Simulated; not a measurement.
# ErGe2, r2SCAN: a self-consistent calculation at fixed positions

Program: an electronic-structure code (development build), plane waves with its own PAW datasets. The cell is a crystal's, with a point defect. It was generated, and needn't be a real material.

## Input

Lengths are in Å, energies in eV and positions fractional. Keys for the starting density, mixing and convergence are left out.

```yaml
crystal:
  lattice:
    - [4.281843, 0.129437, 0.046239]
    - [1.981056, -5.077922, -0.00103]
    - [-0.041714, -0.017639, -3.820196]
  atoms:
    - { symbol: Er, position: [0.862466, 0.284866, 0.268237] }
    - { symbol: Ge, position: [0.430607, 0.13391, 0.768409] }
    - { symbol: Ge, position: [0.572961, 0.847841, 0.245885] }
kpoints:
  mp_grid: { grid: [5, 4, 5], shift: [0.0, 0.0, 0.0] }
magnetization:
  spin_polarized: false
scf:
  occupations: { method: fermi_dirac }
  lower_state_search: standard
hamiltonian:
  pseudopotentials: { kind: paw }
  xc: r2scan
basis:
  ecutwfc: 500
```

## Result

- Free energy: -20703.0874 eV per cell, -6901.0291 eV per atom (its zero depends on the PAW datasets)
- Energy extrapolated to zero smearing: -20702.8868 eV per cell
- Valence electrons: 50
- k-points at the start of the run: 51
- Spin: not polarised

Electrons near each atom are the smooth valence density's integral over a sphere (radii in Å: Er 1.40, Ge 1.40). The spheres may overlap, only waves up to 11 Å⁻¹ are summed, and the values aren't ionic charges.

| Atom | Electrons |
|---|---|
| Er 1 | 19.95 |
| Ge 2 | 13.21 |
| Ge 3 | 13.03 |

Long-wave Fourier components of the smooth valence density, as its integral over the cell times exp(-iG·r), in electrons:

| h k l | d, Å | Re | Im |
|---|---|---|---|
| 0 1 0 | 5.135 | 11.1 | -17.2 |
| 1 0 0 | 4.035 | -9.16 | 13.1 |
| 1 1 0 | 3.864 | -9.71 | -14.1 |
| 0 0 1 | 3.819 | -0.34 | -16.4 |
| 0 1 1 | 3.077 | 2.35 | 5.06 |
| 0 1 -1 | 3.053 | 0.23 | -3.05 |
| 1 0 -1 | 2.807 | -20.9 | 7.42 |
| 1 -1 0 | 2.756 | -16.2 | 6.68 |
| 1 0 1 | 2.742 | 16.2 | -10.4 |
| 1 1 -1 | 2.739 | 16.8 | 10.0 |
| 1 1 1 | 2.695 | -20.8 | -6.79 |
| 1 2 0 | 2.596 | -15.8 | -5.78 |
| 0 2 0 | 2.568 | -15.8 | 4.82 |
| 1 -1 -1 | 2.257 | -20.0 | -10.5 |

This state isn't known to be the ground state.
